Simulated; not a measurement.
# Mn4F4Pr4, PBE: a self-consistent calculation at fixed positions

Program: an electronic-structure code (development build), plane waves with its own PAW datasets. The cell is a known structure type with other elements put in, at an estimated volume. It was generated, and needn't be a real material.

## Input

Lengths are in Å, energies in eV and positions fractional. Keys for the starting density, mixing and convergence are left out.

```yaml
crystal:
  lattice:
    - [6.980318, 0.0, 0.0]
    - [0.0, 4.076003, 0.0]
    - [0.0, 0.0, 8.074293]
  atoms:
    - { symbol: Mn, position: [0.134, 0.25, 0.069] }
    - { symbol: Mn, position: [0.366, 0.75, 0.569] }
    - { symbol: Mn, position: [0.634, 0.25, 0.431] }
    - { symbol: Mn, position: [0.866, 0.75, 0.931] }
    - { symbol: F, position: [0.262, 0.25, 0.381] }
    - { symbol: F, position: [0.238, 0.75, 0.881] }
    - { symbol: F, position: [0.762, 0.25, 0.119] }
    - { symbol: F, position: [0.738, 0.75, 0.619] }
    - { symbol: Pr, position: [0.033, 0.25, 0.681] }
    - { symbol: Pr, position: [0.467, 0.75, 0.181] }
    - { symbol: Pr, position: [0.533, 0.25, 0.819] }
    - { symbol: Pr, position: [0.967, 0.75, 0.319] }
kpoints:
  mp_grid: { grid: [3, 5, 3], shift: [0.0, 0.0, 0.5] }
magnetization:
  spin_polarized: false
scf:
  occupations: { method: fermi_dirac }
  lower_state_search: "off"
hamiltonian:
  pseudopotentials: { kind: paw }
  xc: pbe
basis:
  ecutwfc: 420
```

## Result

- Free energy: -46557.3781 eV per cell, -3879.7815 eV per atom (its zero depends on the PAW datasets)
- Energy extrapolated to zero smearing: -46556.4379 eV per cell
- Valence electrons: 140
- k-points at the start of the run: 12
- Spin: not polarised

Electrons near each atom are the smooth valence density's integral over a sphere (radii in Å: Mn 1.40, F 0.96, Pr 1.40). The spheres may overlap, only waves up to 11 Å⁻¹ are summed, and the values aren't ionic charges.

| Atom | Electrons |
|---|---|
| Mn 1 | 14.08 |
| Mn 2 | 14.08 |
| Mn 3 | 14.08 |
| Mn 4 | 14.08 |
| F 5 | 6.61 |
| F 6 | 6.61 |
| F 7 | 6.61 |
| F 8 | 6.61 |
| Pr 9 | 10.41 |
| Pr 10 | 10.41 |
| Pr 11 | 10.41 |
| Pr 12 | 10.41 |

Long-wave Fourier components of the smooth valence density, as its integral over the cell times exp(-iG·r), in electrons:

| h k l | d, Å | Re | Im |
|---|---|---|---|
| 1 0 1 | 5.281 | 17.6 | 0.00 |
| 1 0 -1 | 5.281 | 17.6 | 0.00 |
| 0 0 2 | 4.037 | 12.8 | 0.00 |
| 0 1 1 | 3.639 | -9.67 | 0.00 |
| 0 1 -1 | 3.639 | 9.67 | 0.00 |
| 1 0 2 | 3.495 | -7.19 | 0.00 |
| 1 0 -2 | 3.495 | 7.19 | 0.00 |
| 2 0 0 | 3.490 | -3.18 | 0.00 |
| 1 1 1 | 3.227 | -10.9 | 0.00 |
| 1 1 -1 | 3.227 | -10.9 | 0.00 |
| 1 -1 1 | 3.227 | 10.9 | 0.00 |
| 1 -1 -1 | 3.227 | 10.9 | 0.00 |
| 2 0 1 | 3.204 | -6.95 | 0.00 |
| 2 0 -1 | 3.204 | 6.95 | 0.00 |

This state isn't known to be the ground state.
